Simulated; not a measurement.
# RbF3Nb, a composed functional: a self-consistent calculation at fixed positions

Program: an electronic-structure code (development build), plane waves with its own PAW datasets. The cell is a known structure type with other elements put in, at an estimated volume. It was generated, and needn't be a real material.

## Input

Lengths are in Å, energies in eV and positions fractional. Keys for the starting density, mixing and convergence are left out.

```yaml
crystal:
  lattice:
    - [4.266717, 0.0, 0.0]
    - [0.0, 4.266717, 0.0]
    - [0.0, 0.0, 4.266717]
  atoms:
    - { symbol: Rb, position: [0.0, 0.0, 0.0], spin: 0.0 }
    - { symbol: F, position: [0.5, 0.5, 0.0], spin: 0.0 }
    - { symbol: F, position: [0.0, 0.5, 0.5], spin: 0.0 }
    - { symbol: F, position: [0.5, 0.0, 0.5], spin: 0.0 }
    - { symbol: Nb, position: [0.5, 0.5, 0.5], spin: 1.0 }
kpoints:
  mp_grid: { grid: [4, 4, 4], shift: [0, 0, 0] }
magnetization:
  spin_polarized: true
scf:
  occupations: { method: fermi_dirac, width: 0.0636 }
hamiltonian:
  pseudopotentials: { kind: paw }
  xc:
    exchange: pbe
    correlation: pbe
    exx: [{ coeff: 0.25, omega: 1.017 }, { coeff: 0.065 }]
basis:
  ecutwfc: 420
```

## Result

- Free energy: -10250.6022 eV per cell, -2050.1204 eV per atom (its zero depends on the PAW datasets)
- Energy extrapolated to zero smearing: -10250.6005 eV per cell
- Valence electrons: 43
- k-points at the start of the run: 10
- Spin: collinear
- Total spin moment of the cell: about 3.0 μB

Electrons near each atom are the smooth valence density's integral over a sphere (radii in Å: Rb 1.40, F 0.96, Nb 1.40). The spheres may overlap, only waves up to 11 Å⁻¹ are summed, and the values aren't ionic charges. The spin moments are the program's own, from other spheres that don't overlap.

| Atom | Electrons | Spin moment, μB |
|---|---|---|
| Rb 1 | 7.47 | 0.02 |
| F 2 | 6.79 | 0.07 |
| F 3 | 6.79 | 0.07 |
| F 4 | 6.79 | 0.07 |
| Nb 5 | 11.59 | 1.46 |

Long-wave Fourier components of the smooth valence density, as its integral over the cell times exp(-iG·r), in electrons:

| h k l | d, Å | Re | Im |
|---|---|---|---|
| 0 0 1 | 4.267 | -9.58 | 0.00 |
| 0 1 0 | 4.267 | -9.58 | 0.00 |
| 1 0 0 | 4.267 | -9.58 | 0.00 |
| 0 1 1 | 3.017 | 5.60 | 0.00 |
| 0 1 -1 | 3.017 | 5.60 | 0.00 |
| 1 0 1 | 3.017 | 5.60 | 0.00 |
| 1 0 -1 | 3.017 | 5.60 | 0.00 |
| 1 1 0 | 3.017 | 5.60 | 0.00 |
| 1 -1 0 | 3.017 | 5.60 | 0.00 |
| 1 1 1 | 2.463 | 12.2 | 0.00 |
| 1 1 -1 | 2.463 | 12.2 | 0.00 |
| 1 -1 1 | 2.463 | 12.2 | 0.00 |
| 1 -1 -1 | 2.463 | 12.2 | 0.00 |
| 0 0 2 | 2.133 | 19.3 | 0.00 |

This state isn't known to be the ground state.
